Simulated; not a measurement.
# Pt2Al4, r2SCAN: a self-consistent calculation at fixed positions

Program: an electronic-structure code (development build), plane waves with its own PAW datasets. The cell is strained, with displaced atoms. It was generated, and needn't be a real material.

## Input

Lengths are in Å, energies in eV and positions fractional. Keys for the starting density, mixing and convergence are left out.

```yaml
crystal:
  lattice:
    - [-2.969658, -0.020651, 2.995167]
    - [3.012427, -0.073008, 3.037936]
    - [-0.052357, 6.063537, -0.09366]
  atoms:
    - { symbol: Pt, position: [0.023871, 0.015051, 0.98959] }
    - { symbol: Pt, position: [0.496115, 0.523074, 0.492906] }
    - { symbol: Al, position: [0.004362, 0.503118, 0.27654] }
    - { symbol: Al, position: [0.492274, 0.983403, 0.735458] }
    - { symbol: Al, position: [0.00376, 0.48223, 0.770826] }
    - { symbol: Al, position: [0.513971, 0.008644, 0.243656] }
kpoints:
  mp_grid: { grid: [4, 4, 3], shift: [0.0, 0.5, 0.0] }
magnetization:
  spin_polarized: false
scf:
  occupations: { method: fermi_dirac }
  lower_state_search: "off"
hamiltonian:
  pseudopotentials: { kind: paw }
  xc: r2scan
basis:
  ecutwfc: 500
```

## Result

- Free energy: -27240.4749 eV per cell, -4540.0791 eV per atom (its zero depends on the PAW datasets)
- Energy extrapolated to zero smearing: -27240.4241 eV per cell
- Valence electrons: 48
- k-points at the start of the run: 24
- Spin: not polarised

Electrons near each atom are the smooth valence density's integral over a sphere (radii in Å: Pt 1.40, Al 1.40). The spheres may overlap, only waves up to 11 Å⁻¹ are summed, and the values aren't ionic charges.

| Atom | Electrons |
|---|---|
| Pt 1 | 17.27 |
| Pt 2 | 17.32 |
| Al 3 | 2.19 |
| Al 4 | 2.21 |
| Al 5 | 2.17 |
| Al 6 | 2.13 |

Long-wave Fourier components of the smooth valence density, as its integral over the cell times exp(-iG·r), in electrons:

| h k l | d, Å | Re | Im |
|---|---|---|---|
| 0 0 1 | 6.061 | -0.19 | 0.34 |
| 0 1 0 | 4.276 | 0.08 | 0.65 |
| 1 0 0 | 4.218 | -0.15 | -2.46 |
| 0 1 -1 | 3.551 | 24.6 | -4.45 |
| 1 0 -1 | 3.477 | 24.2 | -2.91 |
| 1 0 1 | 3.446 | 24.5 | -0.16 |
| 0 1 1 | 3.439 | 24.3 | -1.63 |
| 0 0 2 | 3.030 | 19.9 | 2.62 |
| 1 1 0 | 3.015 | 19.6 | -4.05 |
| 1 -1 0 | 2.990 | 19.7 | 1.37 |
| 1 1 -1 | 2.733 | -0.45 | -1.41 |
| 1 -1 1 | 2.700 | 0.22 | -1.99 |
| 1 1 1 | 2.667 | 0.02 | -1.00 |
| 1 -1 -1 | 2.664 | 0.08 | -2.38 |

This state isn't known to be the ground state.
